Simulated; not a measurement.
# O4Cl4Ti4, PBE +U: a self-consistent calculation at fixed positions

Program: an electronic-structure code (development build), plane waves with its own PAW datasets. The cell is strained, with displaced atoms. It was generated, and needn't be a real material.

## Input

Lengths are in Å, energies in eV and positions fractional. Keys for the starting density, mixing and convergence are left out.

```yaml
crystal:
  lattice:
    - [3.84039, -0.011744, 0.082167]
    - [-0.020851, 6.759717, 0.102904]
    - [0.1746, 0.123157, 8.100112]
  atoms:
    - { symbol: O, position: [0.765322, 0.36434, 0.938908] }
    - { symbol: O, position: [0.755924, 0.872181, 0.941392] }
    - { symbol: O, position: [0.297701, 0.114381, 0.037552] }
    - { symbol: O, position: [0.228551, 0.640454, 0.042853] }
    - { symbol: Cl, position: [0.240826, 0.120898, 0.681127] }
    - { symbol: Cl, position: [0.256765, 0.632693, 0.654681] }
    - { symbol: Cl, position: [0.758277, 0.357334, 0.357387] }
    - { symbol: Cl, position: [0.708745, 0.892827, 0.33345] }
    - { symbol: Ti, position: [0.258408, 0.385656, 0.876297], spin: 1.0 }
    - { symbol: Ti, position: [0.263872, 0.873499, 0.888347], spin: -1.0 }
    - { symbol: Ti, position: [0.762566, 0.128871, 0.109117], spin: 1.0 }
    - { symbol: Ti, position: [0.726461, 0.6193, 0.101305], spin: -1.0 }
kpoints:
  mp_grid: { grid: [5, 3, 3], shift: [0.0, 0.0, 0.0] }
magnetization:
  spin_polarized: true
scf:
  occupations: { method: cold, width: 0.198 }
hamiltonian:
  pseudopotentials: { kind: paw }
  xc: pbe
  hubbard:
    projectors: all-electron-ortho-atomic
    sites: [{ species: Ti, l: d, u_eff: 5.12 }]
basis:
  ecutwfc: 420
```

## Result

- Free energy: -16590.5737 eV per cell, -1382.5478 eV per atom (its zero depends on the PAW datasets)
- Energy extrapolated to zero smearing: -16590.5737 eV per cell
- Valence electrons: 100
- k-points at the start of the run: 23
- Spin: collinear
- Total spin moment of the cell: about 0.0 μB

Electrons near each atom are the smooth valence density's integral over a sphere (radii in Å: O 0.95, Cl 1.28, Ti 1.40). The spheres may overlap, only waves up to 11 Å⁻¹ are summed, and the values aren't ionic charges. The spin moments are the program's own, from other spheres that don't overlap.

| Atom | Electrons | Spin moment, μB |
|---|---|---|
| O 1 | 5.82 | -0.01 |
| O 2 | 5.82 | 0.01 |
| O 3 | 5.82 | -0.02 |
| O 4 | 5.85 | 0.01 |
| Cl 5 | 6.32 | 0.00 |
| Cl 6 | 6.26 | 0.00 |
| Cl 7 | 6.20 | 0.00 |
| Cl 8 | 6.25 | 0.00 |
| Ti 9 | 11.12 | 0.68 |
| Ti 10 | 11.48 | -0.68 |
| Ti 11 | 11.16 | 0.67 |
| Ti 12 | 11.01 | -0.71 |

Long-wave Fourier components of the smooth valence density, as its integral over the cell times exp(-iG·r), in electrons:

| h k l | d, Å | Re | Im |
|---|---|---|---|
| 0 0 1 | 8.092 | 41.6 | 3.22 |
| 0 1 0 | 6.757 | 1.28 | -0.05 |
| 0 1 1 | 5.266 | 0.38 | 0.06 |
| 0 1 -1 | 5.110 | 1.25 | 2.56 |
| 0 0 2 | 4.046 | 14.1 | 3.38 |
| 1 0 0 | 3.838 | -2.74 | -0.01 |
| 1 0 1 | 3.527 | 27.9 | 0.89 |
| 0 1 2 | 3.519 | 0.46 | 2.07 |
| 0 1 -2 | 3.425 | -2.44 | 1.55 |
| 1 0 -1 | 3.411 | -29.2 | -0.75 |
| 0 2 0 | 3.379 | -0.19 | -0.12 |
| 1 -1 0 | 3.347 | -3.75 | 1.53 |
| 1 1 0 | 3.327 | 1.24 | -1.09 |
| 0 2 1 | 3.152 | -12.0 | -1.36 |

This state isn't known to be the ground state.
